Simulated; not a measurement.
# Cu12P4Zn, PBE +U: a self-consistent calculation at fixed positions

Program: an electronic-structure code (development build), plane waves with its own PAW datasets. The cell is a crystal's, with a point defect. It was generated, and needn't be a real material.

## Input

Lengths are in Å, energies in eV and positions fractional. Keys for the starting density, mixing and convergence are left out.

```yaml
crystal:
  lattice:
    - [6.461086, 3.703838, -0.009501]
    - [-2.174882, 3.740536, -0.000646]
    - [-0.007775, -0.005799, 7.638965]
  atoms:
    - { symbol: Cu, position: [0.003529, 0.005733, 0.19753] }
    - { symbol: Cu, position: [0.500876, 0.50675, 0.201313] }
    - { symbol: Cu, position: [0.00101, 0.998129, 0.80136] }
    - { symbol: Cu, position: [0.50112, 0.506599, 0.800586] }
    - { symbol: P, position: [0.167811, 0.500634, 0.288845] }
    - { symbol: P, position: [0.661364, 0.991972, 0.293475] }
    - { symbol: P, position: [0.330305, 0.000683, 0.712916] }
    - { symbol: P, position: [0.830972, 0.499369, 0.710325] }
    - { symbol: Cu, position: [0.168699, 0.498927, 0.576276] }
    - { symbol: Cu, position: [0.663159, 0.99403, 0.579352] }
    - { symbol: Cu, position: [0.338209, 0.99285, 0.422656] }
    - { symbol: Cu, position: [0.827448, 0.491122, 0.421984] }
    - { symbol: Cu, position: [0.171822, 0.508373, 0.966003] }
    - { symbol: Cu, position: [0.665815, 0.987772, 0.956883] }
    - { symbol: Cu, position: [0.334192, 0.990195, 0.043908] }
    - { symbol: Cu, position: [0.826629, 0.492282, 0.03903] }
    - { symbol: Zn, position: [0.431716, 0.530672, 0.481883] }
kpoints:
  mp_grid: { grid: [3, 4, 3], shift: [0.5, 0.5, 0.5] }
magnetization:
  spin_polarized: false
scf:
  occupations: { method: fermi_dirac }
  lower_state_search: "off"
hamiltonian:
  pseudopotentials: { kind: paw }
  xc: pbe
  hubbard:
    projectors: all-electron-ortho-atomic
    sites: [{ species: Cu, l: d, u: 4.31, j: 0.86 }]
basis:
  ecutwfc: 420
```

## Result

- Free energy: -85835.5494 eV per cell, -5049.1500 eV per atom (its zero depends on the PAW datasets)
- Energy extrapolated to zero smearing: -85835.4687 eV per cell
- Valence electrons: 260
- k-points at the start of the run: 18
- Spin: not polarised

Electrons near each atom are the smooth valence density's integral over a sphere (radii in Å: Cu 1.40, P 1.39, Zn 1.40). The spheres may overlap, only waves up to 11 Å⁻¹ are summed, and the values aren't ionic charges.

| Atom | Electrons |
|---|---|
| Cu 1 | 18.31 |
| Cu 2 | 18.60 |
| Cu 3 | 18.32 |
| Cu 4 | 18.45 |
| P 5 | 4.68 |
| P 6 | 4.61 |
| P 7 | 4.58 |
| P 8 | 4.57 |
| Cu 9 | 18.84 |
| Cu 10 | 18.61 |
| Cu 11 | 18.89 |
| Cu 12 | 18.52 |
| Cu 13 | 18.37 |
| Cu 14 | 18.37 |
| Cu 15 | 18.39 |
| Cu 16 | 18.36 |
| Zn 17 | 12.01 |

Eigenvalues of the Hubbard occupation matrices (for one spin):

- Cu 1 3d: 0.97 0.97 0.99 0.99 0.99
- Cu 2 3d: 0.97 0.98 0.98 0.99 0.99
- Cu 3 3d: 0.97 0.97 0.99 0.99 0.99
- Cu 4 3d: 0.97 0.98 0.98 0.99 0.99
- Cu 9 3d: 0.96 0.98 0.98 0.99 0.99
- Cu 10 3d: 0.96 0.98 0.98 0.99 0.99
- Cu 11 3d: 0.96 0.98 0.98 0.99 0.99
- Cu 12 3d: 0.97 0.98 0.98 0.99 0.99
- Cu 13 3d: 0.97 0.99 0.99 0.99 0.99
- Cu 14 3d: 0.97 0.98 0.99 0.99 0.99
- Cu 15 3d: 0.97 0.98 0.99 0.99 0.99
- Cu 16 3d: 0.97 0.99 0.99 0.99 0.99

Long-wave Fourier components of the smooth valence density, as its integral over the cell times exp(-iG·r), in electrons:

| h k l | d, Å | Re | Im |
|---|---|---|---|
| 0 0 1 | 7.639 | 13.6 | -1.87 |
| 1 0 0 | 7.447 | -13.2 | -4.63 |
| 1 0 -1 | 5.339 | 12.0 | 2.83 |
| 1 0 1 | 5.326 | 8.44 | 5.22 |
| 0 1 0 | 4.327 | -9.71 | 5.73 |
| 0 0 2 | 3.820 | 40.5 | 1.37 |
| 0 1 -1 | 3.765 | 10.4 | -1.55 |
| 0 1 1 | 3.764 | 8.20 | 2.29 |
| 1 -1 0 | 3.751 | 1.55 | 8.57 |
| 1 1 0 | 3.731 | 6.84 | -2.71 |
| 2 0 0 | 3.724 | -0.60 | 5.17 |
| 1 0 -2 | 3.402 | -6.75 | -1.06 |
| 1 0 2 | 3.395 | -9.80 | -6.84 |
| 1 -1 -1 | 3.369 | 40.0 | -5.49 |

This state isn't known to be the ground state.
